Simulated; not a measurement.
# Nb3CsO10Sr2, PBE: a self-consistent calculation at fixed positions

Program: an electronic-structure code (development build), plane waves with its own PAW datasets. The cell is disordered. It was generated, and needn't be a real material.

## Input

Lengths are in Å, energies in eV and positions fractional. Keys for the starting density, mixing and convergence are left out.

```yaml
crystal:
  lattice:
    - [6.37543, 0.026151, -1.601432]
    - [0.094427, 6.083152, -1.123321]
    - [-0.037626, -0.175449, 6.647106]
  atoms:
    - { symbol: Nb, position: [0.220967, 0.584211, 0.057615] }
    - { symbol: Nb, position: [0.98084, 0.923296, 0.256381] }
    - { symbol: Cs, position: [0.578303, 0.889212, 0.468611] }
    - { symbol: Nb, position: [0.968921, 0.489516, 0.620702] }
    - { symbol: O, position: [0.552076, 0.340341, 0.624353] }
    - { symbol: O, position: [0.298971, 0.252237, 0.418111] }
    - { symbol: O, position: [0.790276, 0.524009, 0.266604] }
    - { symbol: O, position: [0.647652, 0.136176, 0.173563] }
    - { symbol: Sr, position: [0.259907, 0.079996, 0.005956] }
    - { symbol: Sr, position: [0.62472, 0.656361, 0.927634] }
    - { symbol: O, position: [0.657352, 0.323771, 0.408108] }
    - { symbol: O, position: [0.37357, 0.522857, 0.511521] }
    - { symbol: O, position: [0.336891, 0.262534, 0.714317] }
    - { symbol: O, position: [0.022243, 0.297627, 0.296675] }
    - { symbol: O, position: [0.258063, 0.822181, 0.663296] }
    - { symbol: O, position: [0.145313, 0.068874, 0.598943] }
kpoints:
  mp_grid: { grid: [3, 3, 3], shift: [0.0, 0.0, 0.5] }
magnetization:
  spin_polarized: false
scf:
  occupations: { method: cold, width: 0.1374 }
  lower_state_search: "off"
hamiltonian:
  pseudopotentials: { kind: paw }
  xc: pbe
basis:
  ecutwfc: 420
```

## Result

- Free energy: -32058.0286 eV per cell, -2003.6268 eV per atom (its zero depends on the PAW datasets)
- Energy extrapolated to zero smearing: -32058.0238 eV per cell
- Valence electrons: 128
- k-points at the start of the run: 14
- Spin: not polarised

Electrons near each atom are the smooth valence density's integral over a sphere (radii in Å: Nb 1.40, Cs 1.40, O 0.95, Sr 1.40). The spheres may overlap, only waves up to 11 Å⁻¹ are summed, and the values aren't ionic charges.

| Atom | Electrons |
|---|---|
| Nb 1 | 11.18 |
| Nb 2 | 11.06 |
| Cs 3 | 6.78 |
| Nb 4 | 10.87 |
| O 5 | 5.47 |
| O 6 | 5.42 |
| O 7 | 5.43 |
| O 8 | 5.45 |
| Sr 9 | 8.19 |
| Sr 10 | 8.15 |
| O 11 | 5.42 |
| O 12 | 5.39 |
| O 13 | 5.43 |
| O 14 | 5.42 |
| O 15 | 5.43 |
| O 16 | 5.46 |

Long-wave Fourier components of the smooth valence density, as its integral over the cell times exp(-iG·r), in electrons:

| h k l | d, Å | Re | Im |
|---|---|---|---|
| 1 0 0 | 6.366 | 1.21 | -15.0 |
| 0 0 1 | 6.312 | -16.7 | -9.41 |
| 0 1 0 | 6.052 | -10.3 | -9.10 |
| 1 0 -1 | 5.147 | -12.8 | 7.16 |
| 0 1 -1 | 4.879 | 6.63 | 22.4 |
| 1 1 0 | 4.412 | -1.32 | -1.89 |
| 1 -1 0 | 4.360 | 4.83 | -10.8 |
| 1 1 -1 | 4.302 | -6.84 | 8.77 |
| 1 0 1 | 4.022 | 13.7 | -12.5 |
| 0 1 1 | 3.990 | 1.37 | 6.63 |
| 1 -1 -1 | 3.626 | -5.55 | 5.03 |
| 1 -1 1 | 3.550 | 4.45 | 5.07 |
| 2 0 0 | 3.183 | -6.83 | -8.50 |
| 1 1 1 | 3.180 | 5.63 | -4.33 |

This state isn't known to be the ground state.
